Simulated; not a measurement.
# B2Ru3Cu, PBE: a self-consistent calculation at fixed positions

Program: an electronic-structure code (development build), plane waves with its own PAW datasets. The cell is a known structure type with other elements put in, then strained and with its atoms displaced. It was generated, and needn't be a real material.

## Input

Lengths are in Å, energies in eV and positions fractional. Keys for the starting density, mixing and convergence are left out.

```yaml
crystal:
  lattice:
    - [2.676153, 4.480882, 0.003437]
    - [-2.692456, 4.490294, -0.008757]
    - [0.00654, -0.001647, 2.791216]
  atoms:
    - { symbol: B, position: [0.351882, 0.328798, 0.012267] }
    - { symbol: B, position: [0.688258, 0.661189, 0.966291] }
    - { symbol: Ru, position: [0.502345, 0.511152, 0.482398] }
    - { symbol: Ru, position: [0.496003, 0.997077, 0.474326] }
    - { symbol: Ru, position: [0.98877, 0.503123, 0.50311] }
    - { symbol: Cu, position: [0.011387, 0.999472, 0.017824] }
kpoints:
  mp_grid: { grid: [4, 4, 6], shift: [0.0, 0.0, 0.0] }
magnetization:
  spin_polarized: false
scf:
  occupations: { method: fermi_dirac }
  lower_state_search: "off"
hamiltonian:
  pseudopotentials: { kind: paw }
  xc: pbe
basis:
  ecutwfc: 420
```

## Result

- Free energy: -24570.7715 eV per cell, -4095.1286 eV per atom (its zero depends on the PAW datasets)
- Energy extrapolated to zero smearing: -24570.6701 eV per cell
- Valence electrons: 73
- k-points at the start of the run: 52
- Spin: not polarised

Electrons near each atom are the smooth valence density's integral over a sphere (radii in Å: B 1.15, Ru 1.40, Cu 1.40). The spheres may overlap, only waves up to 11 Å⁻¹ are summed, and the values aren't ionic charges.

| Atom | Electrons |
|---|---|
| B 1 | 3.58 |
| B 2 | 3.92 |
| Ru 3 | 15.97 |
| Ru 4 | 15.82 |
| Ru 5 | 15.89 |
| Cu 6 | 18.29 |

Long-wave Fourier components of the smooth valence density, as its integral over the cell times exp(-iG·r), in electrons:

| h k l | d, Å | Re | Im |
|---|---|---|---|
| 0 1 0 | 4.614 | 1.92 | 1.38 |
| 1 0 0 | 4.599 | 1.89 | -0.14 |
| 1 1 0 | 4.486 | 1.91 | -3.21 |
| 0 0 1 | 2.791 | -10.3 | -3.67 |
| 1 -1 0 | 2.684 | 7.37 | -1.82 |
| 1 2 0 | 2.616 | 7.45 | 0.02 |
| 2 1 0 | 2.608 | 7.25 | -2.04 |
| 0 1 -1 | 2.393 | 19.6 | 1.25 |
| 1 0 1 | 2.390 | 18.9 | -0.54 |
| 0 1 1 | 2.383 | 19.2 | -2.85 |
| 1 0 -1 | 2.383 | 19.6 | -1.99 |
| 1 1 -1 | 2.371 | 19.2 | 1.85 |
| 1 1 1 | 2.369 | 19.2 | -0.74 |
| 0 2 0 | 2.307 | 33.2 | -1.03 |

This state isn't known to be the ground state.
